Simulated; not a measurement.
# Si4Tb2Ru4, r2SCAN: a self-consistent calculation at fixed positions

Program: an electronic-structure code (development build), plane waves with its own PAW datasets. The cell is a known structure type with other elements put in, at an estimated volume. It was generated, and needn't be a real material.

## Input

Lengths are in Å, energies in eV and positions fractional. Keys for the starting density, mixing and convergence are left out.

```yaml
crystal:
  lattice:
    - [4.19078764, 4.19078764, 0.0]
    - [6.28618096, 2.09539332, -4.87064918]
    - [2.09539332, 6.28618096, -4.87064918]
  atoms:
    - { symbol: Si, position: [0.242, 0.129, 0.129] }
    - { symbol: Si, position: [0.742, 0.629, 0.629] }
    - { symbol: Si, position: [0.258, 0.371, 0.371] }
    - { symbol: Si, position: [0.758, 0.871, 0.871] }
    - { symbol: Tb, position: [0.0, 0.0, 0.0] }
    - { symbol: Tb, position: [0.5, 0.5, 0.5] }
    - { symbol: Ru, position: [0.25, 0.0, 0.5] }
    - { symbol: Ru, position: [0.75, 0.5, 0.0] }
    - { symbol: Ru, position: [0.25, 0.5, 0.0] }
    - { symbol: Ru, position: [0.75, 0.0, 0.5] }
kpoints:
  mp_grid: { grid: [5, 4, 4], shift: [0.0, 0.5, 0.5] }
magnetization:
  spin_polarized: true
scf:
  occupations: { method: fermi_dirac }
hamiltonian:
  pseudopotentials: { kind: paw }
  xc: r2scan
basis:
  ecutwfc: 500
```

## Result

- Free energy: -46042.4775 eV per cell, -4604.2478 eV per atom (its zero depends on the PAW datasets)
- Energy extrapolated to zero smearing: -46042.3912 eV per cell
- Valence electrons: 118
- k-points at the start of the run: 40 (the crystal's symmetry wasn't imposed)
- Spin: collinear
- Total spin moment of the cell: about 12.3 μB

Electrons near each atom are the smooth valence density's integral over a sphere (radii in Å: Si 1.40, Tb 1.40, Ru 1.40). The spheres may overlap, only waves up to 11 Å⁻¹ are summed, and the values aren't ionic charges. The spin moments are the program's own, from other spheres that don't overlap.

| Atom | Electrons | Spin moment, μB |
|---|---|---|
| Si 1 | 3.89 | -0.01 |
| Si 2 | 3.89 | -0.01 |
| Si 3 | 3.89 | -0.01 |
| Si 4 | 3.89 | -0.01 |
| Tb 5 | 16.64 | 6.05 |
| Tb 6 | 16.64 | 6.05 |
| Ru 7 | 15.43 | 0.00 |
| Ru 8 | 15.43 | 0.00 |
| Ru 9 | 15.43 | 0.00 |
| Ru 10 | 15.43 | 0.00 |

Long-wave Fourier components of the smooth valence density, as its integral over the cell times exp(-iG·r), in electrons:

| h k l | d, Å | Re | Im |
|---|---|---|---|
| 0 1 1 | 4.871 | -22.8 | 0.00 |
| 1 1 0 | 3.850 | 22.0 | 0.00 |
| 1 0 1 | 3.850 | 22.0 | 0.00 |
| 1 1 2 | 3.850 | 22.0 | 0.00 |
| 1 2 1 | 3.850 | 22.0 | 0.00 |
| 0 1 -1 | 2.963 | -11.5 | 0.00 |
| 2 2 2 | 2.963 | -11.4 | 0.00 |
| 1 0 -1 | 2.567 | 22.0 | 0.00 |
| 1 -1 0 | 2.567 | 21.9 | 0.00 |
| 1 2 3 | 2.567 | 21.9 | 0.00 |
| 1 3 2 | 2.567 | 22.0 | 0.00 |
| 2 1 1 | 2.532 | 51.9 | 0.00 |
| 0 0 2 | 2.532 | 51.9 | 0.00 |
| 0 2 0 | 2.532 | 51.9 | 0.00 |

This state isn't known to be the ground state. An open f shell has many self-consistent states, and a run often ends in a higher one.
